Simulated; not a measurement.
# YGe2Rh2, r2SCAN with spin-orbit coupling: a self-consistent calculation at fixed positions

Program: an electronic-structure code (development build), plane waves with its own PAW datasets. The cell matches entry 1538025 of the Crystallography Open Database, at 1.033 times its volume per atom.

## Input

Lengths are in Å, energies in eV and positions fractional. Keys for the starting density, mixing and convergence are left out.

```yaml
crystal:
  lattice:
    - [0.0, 4.147308, 0.0]
    - [4.147308, 0.0, 0.0]
    - [2.073654, 2.073654, -5.158612]
  atoms:
    - { symbol: "Y", position: [0.0, 0.0, 0.0] }
    - { symbol: Ge, position: [0.378, 0.378, 0.244] }
    - { symbol: Ge, position: [0.622, 0.622, 0.756] }
    - { symbol: Rh, position: [0.75, 0.25, 0.5] }
    - { symbol: Rh, position: [0.25, 0.75, 0.5] }
kpoints:
  mp_grid: { grid: [5, 5, 4], shift: [0.5, 0.5, 0.5] }
magnetization:
  noncollinear: true
  spin_orbit: true
scf:
  occupations: { method: fermi_dirac }
hamiltonian:
  pseudopotentials: { kind: paw_fr }
  xc: r2scan
basis:
  ecutwfc: 500
```

## Result

- Free energy: -25277.0169 eV per cell, -5055.4034 eV per atom (its zero depends on the PAW datasets)
- Energy extrapolated to zero smearing: -25276.9748 eV per cell
- Valence electrons: 73
- k-points at the start of the run: 30
- Spin: spinor wavefunctions, with every site's spin moment under 0.01 μB

Electrons near each atom are the smooth valence density's integral over a sphere (radii in Å: Y 1.40, Ge 1.40, Rh 1.40). The spheres may overlap, only waves up to 11 Å⁻¹ are summed, and the values aren't ionic charges.

| Atom | Electrons |
|---|---|
| Y 1 | 8.81 |
| Ge 2 | 13.44 |
| Ge 3 | 13.44 |
| Rh 4 | 16.51 |
| Rh 5 | 16.51 |

Long-wave Fourier components of the smooth valence density, as its integral over the cell times exp(-iG·r), in electrons:

| h k l | d, Å | Re | Im |
|---|---|---|---|
| 0 0 1 | 5.159 | -19.8 | 0.00 |
| 0 1 0 | 3.848 | -9.14 | 0.00 |
| 0 1 1 | 3.848 | -9.14 | 0.00 |
| 1 0 0 | 3.848 | -9.14 | 0.00 |
| 1 0 1 | 3.848 | -9.14 | 0.00 |
| 1 1 1 | 2.933 | 3.04 | 0.00 |
| 1 -1 0 | 2.933 | 3.04 | 0.00 |
| 0 1 2 | 2.647 | 16.4 | 0.00 |
| 0 1 -1 | 2.647 | 16.4 | 0.00 |
| 1 0 2 | 2.647 | 16.4 | 0.00 |
| 1 0 -1 | 2.647 | 16.4 | 0.00 |
| 0 0 2 | 2.579 | 5.07 | 0.00 |
| 1 1 0 | 2.549 | 23.2 | 0.00 |
| 1 1 2 | 2.549 | 23.2 | 0.00 |

This state isn't known to be the ground state.
